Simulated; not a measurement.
# Mg8Eu4, PBE: a self-consistent calculation at fixed positions

Program: an electronic-structure code (development build), plane waves with its own PAW datasets. The cell matches entry 1536926 of the Crystallography Open Database, at 1.007 times its volume per atom.

## Input

Lengths are in Å, energies in eV and positions fractional. Keys for the starting density, mixing and convergence are left out.

```yaml
crystal:
  lattice:
    - [3.201145, 5.544545, 0.0]
    - [-3.201145, 5.544545, 0.0]
    - [0.0, 0.0, 10.345876]
  atoms:
    - { symbol: Mg, position: [0.8326, 0.8326, 0.25] }
    - { symbol: Mg, position: [0.1674, 0.6652, 0.75] }
    - { symbol: Mg, position: [0.3348, 0.8326, 0.25] }
    - { symbol: Mg, position: [0.1674, 0.1674, 0.75] }
    - { symbol: Mg, position: [0.8326, 0.3348, 0.25] }
    - { symbol: Mg, position: [0.6652, 0.1674, 0.75] }
    - { symbol: Eu, position: [0.3333, 0.3334, 0.06016] }
    - { symbol: Eu, position: [0.6666, 0.6667, 0.56016] }
    - { symbol: Eu, position: [0.3333, 0.3334, 0.43984] }
    - { symbol: Eu, position: [0.6667, 0.6667, 0.93984] }
    - { symbol: Mg, position: [0.0, 0.0, 0.0] }
    - { symbol: Mg, position: [0.0, 0.0, 0.5] }
kpoints:
  mp_grid: { grid: [3, 3, 2], shift: [0.0, 0.0, 0.0] }
magnetization:
  spin_polarized: false
scf:
  occupations: { method: fermi_dirac }
  lower_state_search: "off"
hamiltonian:
  pseudopotentials: { kind: paw }
  xc: pbe
basis:
  ecutwfc: 420
```

## Result

- Free energy: -50430.6511 eV per cell, -4202.5543 eV per atom (its zero depends on the PAW datasets)
- Energy extrapolated to zero smearing: -50428.7668 eV per cell
- Valence electrons: 148
- k-points at the start of the run: 8
- Spin: not polarised

Electrons near each atom are the smooth valence density's integral over a sphere (radii in Å: Mg 1.40, Eu 1.40). The spheres may overlap, only waves up to 11 Å⁻¹ are summed, and the values aren't ionic charges.

| Atom | Electrons |
|---|---|
| Mg 1 | 8.84 |
| Mg 2 | 8.84 |
| Mg 3 | 8.84 |
| Mg 4 | 8.84 |
| Mg 5 | 8.84 |
| Mg 6 | 8.84 |
| Eu 7 | 14.67 |
| Eu 8 | 14.67 |
| Eu 9 | 14.67 |
| Eu 10 | 14.67 |
| Mg 11 | 8.84 |
| Mg 12 | 8.84 |

Long-wave Fourier components of the smooth valence density, as its integral over the cell times exp(-iG·r), in electrons:

| h k l | d, Å | Re | Im |
|---|---|---|---|
| 0 1 0 | 5.545 | -1.71 | 0.01 |
| 1 1 0 | 5.545 | -1.70 | 0.00 |
| 1 0 0 | 5.545 | -1.70 | 0.00 |
| 0 0 2 | 5.173 | 4.82 | 0.00 |
| 0 1 1 | 4.887 | -1.95 | 0.01 |
| 0 1 -1 | 4.887 | 1.95 | -0.01 |
| 1 1 1 | 4.887 | 1.95 | 0.00 |
| 1 1 -1 | 4.887 | -1.96 | 0.01 |
| 1 0 1 | 4.887 | -1.95 | 0.00 |
| 1 0 -1 | 4.887 | 1.96 | 0.01 |
| 0 1 2 | 3.782 | -8.55 | 0.01 |
| 0 1 -2 | 3.782 | -8.55 | 0.01 |
| 1 0 2 | 3.782 | -8.55 | 0.00 |
| 1 0 -2 | 3.782 | -8.54 | -0.01 |

This state isn't known to be the ground state.
